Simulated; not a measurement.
# O12V4B4, PBE: a self-consistent calculation at fixed positions

Program: an electronic-structure code (development build), plane waves with its own PAW datasets. The cell matches entry 7209472 of the Crystallography Open Database, at 0.981 times its volume per atom.

## Input

Lengths are in Å, energies in eV and positions fractional. Keys for the starting density, mixing and convergence are left out.

```yaml
crystal:
  lattice:
    - [0.0, 2.65009925, 9.60927469]
    - [-2.29506117, -1.32505956, 9.60927469]
    - [2.29506117, -1.32505956, 9.60927469]
  atoms:
    - { symbol: O, position: [0.3247, 0.9253, 0.625] }
    - { symbol: O, position: [0.8247, 0.4253, 0.125] }
    - { symbol: O, position: [0.125, 0.8247, 0.4253] }
    - { symbol: O, position: [0.625, 0.3247, 0.9253] }
    - { symbol: O, position: [0.4253, 0.125, 0.8247] }
    - { symbol: O, position: [0.9253, 0.625, 0.3247] }
    - { symbol: O, position: [0.1753, 0.5747, 0.875] }
    - { symbol: O, position: [0.6753, 0.0747, 0.375] }
    - { symbol: O, position: [0.375, 0.6753, 0.0747] }
    - { symbol: O, position: [0.875, 0.1753, 0.5747] }
    - { symbol: O, position: [0.0747, 0.375, 0.6753] }
    - { symbol: O, position: [0.5747, 0.875, 0.1753] }
    - { symbol: V, position: [0.0, 0.0, 0.0] }
    - { symbol: V, position: [0.5, 0.5, 0.5] }
    - { symbol: V, position: [0.25, 0.25, 0.25] }
    - { symbol: V, position: [0.75, 0.75, 0.75] }
    - { symbol: B, position: [0.125, 0.125, 0.125] }
    - { symbol: B, position: [0.625, 0.625, 0.625] }
    - { symbol: B, position: [0.375, 0.375, 0.375] }
    - { symbol: B, position: [0.875, 0.875, 0.875] }
kpoints:
  mp_grid: { grid: [5, 5, 5], shift: [0.0, 0.0, 0.0] }
magnetization:
  spin_polarized: true
scf:
  occupations: { method: tetrahedron }
hamiltonian:
  pseudopotentials: { kind: paw }
  xc: pbe
basis:
  ecutwfc: 420
```

## Result

- Free energy: -19098.7461 eV per cell, -954.9373 eV per atom (its zero depends on the PAW datasets)
- Valence electrons: 136
- k-points at the start of the run: 19
- Spin: collinear
- Total spin moment of the cell: about 8.0 μB

Electrons near each atom are the smooth valence density's integral over a sphere (radii in Å: O 0.95, V 1.40, B 1.15). The spheres may overlap, only waves up to 11 Å⁻¹ are summed, and the values aren't ionic charges. The spin moments are the program's own, from other spheres that don't overlap.

| Atom | Electrons | Spin moment, μB |
|---|---|---|
| O 1 | 5.92 | -0.02 |
| O 2 | 5.92 | -0.02 |
| O 3 | 5.92 | -0.02 |
| O 4 | 5.92 | -0.02 |
| O 5 | 5.92 | -0.02 |
| O 6 | 5.92 | -0.02 |
| O 7 | 5.92 | -0.02 |
| O 8 | 5.92 | -0.02 |
| O 9 | 5.92 | -0.02 |
| O 10 | 5.92 | -0.02 |
| O 11 | 5.92 | -0.02 |
| O 12 | 5.92 | -0.02 |
| V 13 | 12.76 | 1.56 |
| V 14 | 12.76 | 1.56 |
| V 15 | 12.76 | 1.56 |
| V 16 | 12.76 | 1.56 |
| B 17 | 5.30 | 0.01 |
| B 18 | 5.30 | 0.01 |
| B 19 | 5.30 | 0.01 |
| B 20 | 5.30 | 0.01 |

Long-wave Fourier components of the smooth valence density, as its integral over the cell times exp(-iG·r), in electrons:

| h k l | d, Å | Re | Im |
|---|---|---|---|
| 1 1 2 | 3.481 | 23.1 | 0.00 |
| 1 2 1 | 3.481 | 23.1 | 0.00 |
| 2 1 1 | 3.481 | 23.1 | 0.00 |
| 2 3 3 | 2.670 | 40.5 | 0.00 |
| 3 2 3 | 2.670 | 40.5 | 0.00 |
| 3 3 2 | 2.670 | 40.5 | 0.00 |
| 4 4 4 | 2.402 | -20.8 | 0.00 |
| 0 1 -1 | 2.295 | 8.53 | 0.00 |
| 1 0 -1 | 2.295 | 8.53 | 0.00 |
| 1 -1 0 | 2.295 | 8.53 | 0.00 |
| 2 1 3 | 2.071 | -31.9 | 0.00 |
| 2 3 1 | 2.071 | 31.9 | 0.00 |
| 1 2 3 | 2.071 | 31.9 | 0.00 |
| 1 3 2 | 2.071 | -31.9 | 0.00 |

This state isn't known to be the ground state.
